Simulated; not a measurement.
# CeCs2Se6Zn2, r2SCAN: a self-consistent calculation at fixed positions

Program: an electronic-structure code (development build), plane waves with its own PAW datasets. The cell is a crystal's, with a point defect. It was generated, and needn't be a real material.

## Input

Lengths are in Å, energies in eV and positions fractional. Keys for the starting density, mixing and convergence are left out.

```yaml
crystal:
  lattice:
    - [4.145661, 0.002318, -0.005252]
    - [2.068378, -8.05444, 0.016698]
    - [0.013851, 0.026531, -11.043703]
  atoms:
    - { symbol: Ce, position: [0.030935, 0.989334, 0.499853] }
    - { symbol: Cs, position: [0.762807, 0.534702, 0.763117] }
    - { symbol: Cs, position: [0.250422, 0.455899, 0.252922] }
    - { symbol: Se, position: [0.476856, 0.187923, 0.937842] }
    - { symbol: Se, position: [0.657111, 0.762024, 0.437982] }
    - { symbol: Se, position: [0.614251, 0.724745, 0.060893] }
    - { symbol: Se, position: [0.419371, 0.217592, 0.560185] }
    - { symbol: Se, position: [0.086609, 0.891411, 0.751538] }
    - { symbol: Se, position: [0.915286, 0.132399, 0.247606] }
    - { symbol: Zn, position: [0.455185, 0.120516, 0.771083] }
    - { symbol: Zn, position: [0.547376, 0.910529, 0.230133] }
kpoints:
  mp_grid: { grid: [5, 3, 2], shift: [0.0, 0.5, 0.0] }
magnetization:
  spin_polarized: false
scf:
  occupations: { method: cold, width: 0.0315 }
  lower_state_search: standard
hamiltonian:
  pseudopotentials: { kind: paw }
  xc: r2scan
basis:
  ecutwfc: 500
```

## Result

- Free energy: -57491.2280 eV per cell, -5226.4753 eV per atom (its zero depends on the PAW datasets)
- Energy extrapolated to zero smearing: -57491.2281 eV per cell
- Valence electrons: 150
- k-points at the start of the run: 16
- Spin: not polarised

Electrons near each atom are the smooth valence density's integral over a sphere (radii in Å: Ce 1.40, Cs 1.40, Se 1.40, Zn 1.40). The spheres may overlap, only waves up to 11 Å⁻¹ are summed, and the values aren't ionic charges.

| Atom | Electrons |
|---|---|
| Ce 1 | 9.25 |
| Cs 2 | 6.66 |
| Cs 3 | 6.70 |
| Se 4 | 15.23 |
| Se 5 | 15.11 |
| Se 6 | 14.82 |
| Se 7 | 15.12 |
| Se 8 | 14.93 |
| Se 9 | 14.96 |
| Zn 10 | 11.84 |
| Zn 11 | 11.08 |

Long-wave Fourier components of the smooth valence density, as its integral over the cell times exp(-iG·r), in electrons:

| h k l | d, Å | Re | Im |
|---|---|---|---|
| 0 0 1 | 11.044 | -7.04 | -0.15 |
| 0 1 0 | 8.056 | 42.9 | -1.88 |
| 0 1 -1 | 6.523 | -19.2 | -3.91 |
| 0 1 1 | 6.493 | 3.06 | 3.76 |
| 0 0 2 | 5.522 | -11.7 | 1.65 |
| 0 1 -2 | 4.565 | -14.1 | 1.86 |
| 0 1 2 | 4.544 | -10.1 | 7.10 |
| 0 2 0 | 4.028 | -24.7 | -15.8 |
| 1 0 0 | 4.016 | -29.9 | 9.74 |
| 1 1 0 | 4.014 | -21.6 | 2.67 |
| 0 2 -1 | 3.790 | -3.90 | -11.9 |
| 1 0 1 | 3.779 | 7.69 | 1.15 |
| 0 2 1 | 3.778 | -0.95 | -8.19 |
| 1 1 1 | 3.774 | -20.0 | -0.28 |

This state isn't known to be the ground state.
